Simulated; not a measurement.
# O3Sn2Rb2Si2Ag2Sr, r2SCAN: a self-consistent calculation at fixed positions

Program: an electronic-structure code (development build), plane waves with its own PAW datasets. The cell is a stack of two films. It was generated, and needn't be a real material.

## Input

Lengths are in Å, energies in eV and positions fractional. Keys for the starting density, mixing and convergence are left out.

```yaml
crystal:
  lattice:
    - [5.256129, 0.030672, -0.035643]
    - [2.595974, -5.603852, -0.035908]
    - [-0.068195, 0.033075, 10.227124]
  atoms:
    - { symbol: O, position: [0.019763, 0.035795, 0.355131] }
    - { symbol: O, position: [0.996891, 0.554775, 0.351866] }
    - { symbol: O, position: [0.552586, 0.030609, 0.342404] }
    - { symbol: Sn, position: [0.165193, 0.238948, 0.46899] }
    - { symbol: Sn, position: [0.853212, 0.884996, 0.252527] }
    - { symbol: Rb, position: [0.184114, 0.232348, 0.065306] }
    - { symbol: Rb, position: [0.500754, 0.553864, 0.360605] }
    - { symbol: Si, position: [0.590528, 0.20389, 0.764276] }
    - { symbol: Si, position: [0.848452, 0.783404, 0.864195] }
    - { symbol: Ag, position: [0.987074, 0.466436, 0.721671] }
    - { symbol: Ag, position: [0.431783, 0.600176, 0.885771] }
    - { symbol: Sr, position: [0.254758, 0.900334, 0.635497] }
kpoints:
  mp_grid: { grid: [4, 3, 2], shift: [0.0, 0.5, 0.5] }
magnetization:
  spin_polarized: false
scf:
  occupations: { method: fermi_dirac, width: 0.0255 }
  lower_state_search: "off"
hamiltonian:
  pseudopotentials: { kind: paw }
  xc: r2scan
basis:
  ecutwfc: 500
```

## Result

- Free energy: -40376.6113 eV per cell, -3364.7176 eV per atom (its zero depends on the PAW datasets)
- Energy extrapolated to zero smearing: -40376.6069 eV per cell
- Valence electrons: 120
- k-points at the start of the run: 12
- Spin: not polarised

Electrons near each atom are the smooth valence density's integral over a sphere (radii in Å: O 0.95, Sn 1.40, Rb 1.40, Si 1.40, Ag 1.40, Sr 1.40). The spheres may overlap, only waves up to 11 Å⁻¹ are summed, and the values aren't ionic charges.

| Atom | Electrons |
|---|---|
| O 1 | 5.82 |
| O 2 | 5.68 |
| O 3 | 5.84 |
| Sn 4 | 12.38 |
| Sn 5 | 13.33 |
| Rb 6 | 7.45 |
| Rb 7 | 7.53 |
| Si 8 | 3.00 |
| Si 9 | 3.15 |
| Ag 10 | 18.14 |
| Ag 11 | 18.03 |
| Sr 12 | 8.12 |

Long-wave Fourier components of the smooth valence density, as its integral over the cell times exp(-iG·r), in electrons:

| h k l | d, Å | Re | Im |
|---|---|---|---|
| 0 0 1 | 10.226 | -14.0 | 3.47 |
| 0 1 0 | 5.619 | -12.7 | 1.95 |
| 0 0 2 | 5.113 | -19.8 | 28.5 |
| 0 1 -1 | 4.938 | -8.42 | 37.7 |
| 0 1 1 | 4.911 | -11.3 | -17.1 |
| 1 0 0 | 4.782 | 14.7 | -14.1 |
| 1 1 0 | 4.740 | -11.0 | -7.15 |
| 1 0 -1 | 4.348 | -26.1 | 6.64 |
| 1 1 -1 | 4.325 | -2.41 | 4.26 |
| 1 0 1 | 4.316 | -4.72 | 0.36 |
| 1 1 1 | 4.276 | 29.1 | 7.84 |
| 0 1 -2 | 3.794 | 13.0 | -2.90 |
| 0 1 2 | 3.769 | -5.88 | -25.1 |
| 1 0 -2 | 3.509 | -11.1 | -4.06 |

This state isn't known to be the ground state.
